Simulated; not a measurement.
# Sn4Sr2N4, r2SCAN with spin-orbit coupling: a self-consistent calculation at fixed positions

Program: an electronic-structure code (development build), plane waves with its own PAW datasets. The cell is a known structure type with other elements put in, at an estimated volume. It was generated, and needn't be a real material.

## Input

Lengths are in Å, energies in eV and positions fractional. Keys for the starting density, mixing and convergence are left out.

```yaml
crystal:
  lattice:
    - [-3.264147, 3.264147, 4.384807]
    - [3.264147, -3.264147, 4.384807]
    - [3.264147, 3.264147, -4.384807]
  atoms:
    - { symbol: Sn, position: [0.872, 0.372, 0.244] }
    - { symbol: Sn, position: [0.372, 0.128, 0.5] }
    - { symbol: Sn, position: [0.128, 0.628, 0.756] }
    - { symbol: Sn, position: [0.628, 0.872, 0.5] }
    - { symbol: Sr, position: [0.25, 0.25, 0.0] }
    - { symbol: Sr, position: [0.75, 0.75, 0.0] }
    - { symbol: "N", position: [0.333, 0.833, 0.166] }
    - { symbol: "N", position: [0.833, 0.667, 0.5] }
    - { symbol: "N", position: [0.667, 0.167, 0.834] }
    - { symbol: "N", position: [0.167, 0.333, 0.5] }
kpoints:
  mp_grid: { grid: [4, 4, 4], shift: [0.5, 0.5, 0.5] }
magnetization:
  noncollinear: true
  spin_orbit: true
scf:
  occupations: { method: cold, width: 0.2876 }
hamiltonian:
  pseudopotentials: { kind: paw_fr }
  xc: r2scan
basis:
  ecutwfc: 500
```

## Result

- Free energy: -32739.3081 eV per cell, -3273.9308 eV per atom (its zero depends on the PAW datasets)
- Energy extrapolated to zero smearing: -32739.2932 eV per cell
- Valence electrons: 96
- k-points at the start of the run: 64 (the crystal's symmetry wasn't imposed)
- Spin: spinor wavefunctions, with every site's spin moment under 0.01 μB

Electrons near each atom are the smooth valence density's integral over a sphere (radii in Å: Sn 1.40, Sr 1.40, N 1.02). The spheres may overlap, only waves up to 11 Å⁻¹ are summed, and the values aren't ionic charges.

| Atom | Electrons |
|---|---|
| Sn 1 | 13.33 |
| Sn 2 | 13.33 |
| Sn 3 | 13.33 |
| Sn 4 | 13.33 |
| Sr 5 | 8.07 |
| Sr 6 | 8.07 |
| N 7 | 5.18 |
| N 8 | 5.18 |
| N 9 | 5.18 |
| N 10 | 5.18 |

Long-wave Fourier components of the smooth valence density, as its integral over the cell times exp(-iG·r), in electrons:

| h k l | d, Å | Re | Im |
|---|---|---|---|
| 0 0 1 | 4.616 | -11.7 | 0.00 |
| 1 -1 0 | 4.616 | -11.7 | 0.00 |
| 1 1 -1 | 4.385 | 45.4 | 0.00 |
| 1 -1 1 | 3.264 | 1.19 | 0.00 |
| 1 -1 -1 | 3.264 | 1.19 | 0.00 |
| 0 2 -1 | 3.179 | -29.8 | 0.00 |
| 1 1 0 | 3.179 | -29.8 | 0.00 |
| 1 1 -2 | 3.179 | -29.8 | 0.00 |
| 2 0 -1 | 3.179 | -29.8 | 0.00 |
| 2 -1 -1 | 2.770 | 12.1 | 0.00 |
| 0 1 1 | 2.770 | -12.1 | 0.00 |
| 0 1 -2 | 2.770 | 12.1 | 0.00 |
| 1 0 1 | 2.770 | 12.1 | 0.00 |
| 1 0 -2 | 2.770 | -12.1 | 0.00 |

This state isn't known to be the ground state.
